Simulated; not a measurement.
# O2F2Ba2Au, r2SCAN: a self-consistent calculation at fixed positions

Program: an electronic-structure code (development build), plane waves with its own PAW datasets. The cell is a crystal's, with a point defect. It was generated, and needn't be a real material.

## Input

Lengths are in Å, energies in eV and positions fractional. Keys for the starting density, mixing and convergence are left out.

```yaml
crystal:
  lattice:
    - [0.010449, 4.190091, 0.007506]
    - [4.188129, 0.010449, -0.001293]
    - [2.101483, 2.087537, -7.070511]
  atoms:
    - { symbol: O, position: [0.764327, 0.254086, 0.514908] }
    - { symbol: F, position: [0.23111, 0.757982, 0.501339] }
    - { symbol: Ba, position: [0.373006, 0.370383, 0.285709] }
    - { symbol: Ba, position: [0.675941, 0.637977, 0.720031] }
    - { symbol: F, position: [0.483782, 0.948604, 0.041387] }
    - { symbol: O, position: [0.990071, 0.533372, 0.008384] }
    - { symbol: Au, position: [0.988968, 0.015065, 0.00676] }
kpoints:
  mp_grid: { grid: [5, 5, 3], shift: [0.5, 0.5, 0.0] }
magnetization:
  spin_polarized: true
scf:
  occupations: { method: fermi_dirac }
hamiltonian:
  pseudopotentials: { kind: paw }
  xc: r2scan
total_charge: -1
basis:
  ecutwfc: 500
```

## Result

- Free energy: -27844.2521 eV per cell, -3977.7503 eV per atom (its zero depends on the PAW datasets)
- Energy extrapolated to zero smearing: -27844.2365 eV per cell
- Valence electrons: 66
- k-points at the start of the run: 38
- Spin: collinear, with every site's spin moment under 0.01 μB

Electrons near each atom are the smooth valence density's integral over a sphere (radii in Å: O 0.95, F 0.96, Ba 1.40, Au 1.40). The spheres may overlap, only waves up to 11 Å⁻¹ are summed, and the values aren't ionic charges.

| Atom | Electrons |
|---|---|
| O 1 | 5.66 |
| F 2 | 6.78 |
| Ba 3 | 7.47 |
| Ba 4 | 7.49 |
| F 5 | 6.82 |
| O 6 | 5.71 |
| Au 7 | 18.20 |

Long-wave Fourier components of the smooth valence density, as its integral over the cell times exp(-iG·r), in electrons:

| h k l | d, Å | Re | Im |
|---|---|---|---|
| 0 0 1 | 7.074 | 13.6 | -2.08 |
| 1 0 0 | 4.021 | 8.59 | 0.84 |
| 0 1 1 | 4.016 | 9.29 | -0.77 |
| 0 1 0 | 4.015 | 8.10 | 2.62 |
| 1 0 1 | 4.014 | 4.79 | 3.48 |
| 0 0 2 | 3.537 | 26.1 | -5.32 |
| 1 0 -1 | 3.138 | 17.6 | -0.17 |
| 0 1 2 | 3.132 | 19.2 | -1.26 |
| 0 1 -1 | 3.130 | 18.1 | 2.18 |
| 1 0 2 | 3.127 | 19.8 | -0.36 |
| 1 1 1 | 2.970 | -1.52 | -1.55 |
| 1 -1 0 | 2.955 | -1.56 | 0.43 |
| 1 1 0 | 2.740 | 10.2 | -1.78 |
| 1 1 2 | 2.736 | 9.79 | -0.45 |

This state isn't known to be the ground state.
